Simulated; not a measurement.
# RuCl2, a composed functional: a self-consistent calculation at fixed positions

Program: an electronic-structure code (development build), plane waves with its own PAW datasets. The cell is a known structure type with other elements put in, then strained and with its atoms displaced. It was generated, and needn't be a real material.

## Input

Lengths are in Å, energies in eV and positions fractional. Keys for the starting density, mixing and convergence are left out.

```yaml
crystal:
  lattice:
    - [0.99994, -3.463719, -0.011939]
    - [0.053015, 1.893322, -3.105919]
    - [6.264015, 0.066031, -0.067641]
  atoms:
    - { symbol: Ru, position: [0.967559, 0.957859, 0.021584] }
    - { symbol: Cl, position: [0.546969, 0.774439, 0.75064] }
    - { symbol: Cl, position: [0.528911, 0.287388, 0.246977] }
kpoints:
  mp_grid: { grid: [4, 4, 2], shift: [0, 0, 0] }
magnetization:
  spin_polarized: false
scf:
  occupations: { method: gaussian, width: 0.0464 }
hamiltonian:
  pseudopotentials: { kind: paw }
  xc:
    exchange: pbe
    correlation: pbe
    exx: { coeff: 0.463, omega: 0.104 }
basis:
  ecutwfc: 420
```

## Result

The hybrid ran on the mesh above. Its free energy and density were then corrected to a 6×6×3 mesh, by adding the change that a PBE run showed between the two meshes.

- Free energy: -8045.3059 eV per cell, -2681.7686 eV per atom (its zero depends on the PAW datasets)
- Valence electrons: 30
- k-points at the start of the run: 20
- Spin: not polarised

Electrons near each atom are the smooth valence density's integral over a sphere (radii in Å: Ru 1.40, Cl 1.28). The spheres may overlap, only waves up to 11 Å⁻¹ are summed, and the values aren't ionic charges.

| Atom | Electrons |
|---|---|
| Ru 1 | 14.77 |
| Cl 2 | 6.22 |
| Cl 3 | 6.31 |

Long-wave Fourier components of the smooth valence density, as its integral over the cell times exp(-iG·r), in electrons:

| h k l | d, Å | Re | Im |
|---|---|---|---|
| 0 0 1 | 5.924 | 13.8 | -1.82 |
| 0 1 0 | 3.106 | 9.22 | 2.65 |
| 1 -1 0 | 3.095 | 10.5 | -0.63 |
| 1 0 1 | 3.083 | 9.27 | 0.78 |
| 0 1 1 | 2.998 | 2.68 | 2.58 |
| 1 0 0 | 2.967 | 2.64 | 3.62 |
| 0 0 2 | 2.962 | 2.36 | -2.70 |
| 1 -1 1 | 2.925 | 2.55 | -1.61 |
| 1 -1 -1 | 2.592 | 13.7 | 0.36 |
| 0 1 -1 | 2.556 | 12.7 | 2.18 |
| 1 0 2 | 2.550 | 13.2 | -1.70 |
| 0 1 2 | 2.385 | 7.59 | -0.03 |
| 1 0 -1 | 2.364 | 7.16 | 2.51 |
| 1 -1 2 | 2.316 | 6.28 | -2.38 |

This state isn't known to be the ground state.
